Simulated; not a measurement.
# S2Ag2Cu2, a composed functional: a self-consistent calculation at fixed positions

Program: an electronic-structure code (development build), plane waves with its own PAW datasets. The cell is strained, with displaced atoms. It was generated, and needn't be a real material.

## Input

Lengths are in Å, energies in eV and positions fractional. Keys for the starting density, mixing and convergence are left out.

```yaml
crystal:
  lattice:
    - [2.023277, 3.412101, 0.006412]
    - [2.121538, -3.472002, 0.010947]
    - [-0.034161, 0.00544, -8.040731]
  atoms:
    - { symbol: S, position: [0.816951, 0.229611, 0.756228], spin: 0.0 }
    - { symbol: S, position: [0.215761, 0.83894, 0.252943], spin: 0.0 }
    - { symbol: Ag, position: [0.016731, 0.015464, 0.987536], spin: 0.0 }
    - { symbol: Ag, position: [0.94159, 0.952229, 0.50182], spin: 0.0 }
    - { symbol: Cu, position: [0.479819, 0.578705, 0.749595], spin: 1.0 }
    - { symbol: Cu, position: [0.510618, 0.429899, 0.260394], spin: 1.0 }
kpoints:
  mp_grid: { grid: [3, 3, 1], shift: [0, 0, 0] }
magnetization:
  spin_polarized: true
scf:
  occupations: { method: cold, width: 0.1875 }
hamiltonian:
  pseudopotentials: { kind: paw }
  xc: { exchange: pbe, correlation: pbe, exx: { coeff: 0.13 } }
basis:
  ecutwfc: 420
```

## Result

The hybrid ran on the mesh above. Its free energy and density were then corrected to a 5×5×3 mesh, by adding the change that a PBE run showed between the two meshes.

- Free energy: -30238.7198 eV per cell, -5039.7866 eV per atom (its zero depends on the PAW datasets)
- Valence electrons: 88
- k-points at the start of the run: 5
- Spin: collinear, with every site's spin moment under 0.01 μB

Electrons near each atom are the smooth valence density's integral over a sphere (radii in Å: S 1.32, Ag 1.40, Cu 1.40). The spheres may overlap, only waves up to 11 Å⁻¹ are summed, and the values aren't ionic charges.

| Atom | Electrons |
|---|---|
| S 1 | 5.48 |
| S 2 | 5.52 |
| Ag 3 | 18.07 |
| Ag 4 | 18.08 |
| Cu 5 | 18.59 |
| Cu 6 | 18.62 |

Long-wave Fourier components of the smooth valence density, as the integral over the cell of the density times exp(-iG·r), in electrons:

| h k l | d, Å | Re | Im |
|---|---|---|---|
| 0 0 1 | 8.040 | -1.18 | 1.62 |
| 0 0 2 | 4.020 | -10.2 | 4.46 |
| 0 1 0 | 3.596 | 1.89 | 3.05 |
| 1 0 0 | 3.506 | -1.95 | 2.39 |
| 1 -1 0 | 3.441 | 48.5 | 1.73 |
| 0 1 -1 | 3.292 | 9.49 | -5.35 |
| 0 1 1 | 3.273 | -6.68 | -4.71 |
| 1 0 -1 | 3.221 | 4.40 | -7.84 |
| 1 0 1 | 3.206 | -0.71 | -4.24 |
| 1 -1 1 | 3.165 | -20.3 | -0.50 |
| 1 -1 -1 | 3.162 | 18.4 | -0.34 |
| 0 1 -2 | 2.691 | 44.5 | 1.86 |
| 0 0 3 | 2.680 | 2.37 | 2.86 |
| 0 1 2 | 2.670 | 46.7 | 1.95 |

This state isn't known to be the ground state.
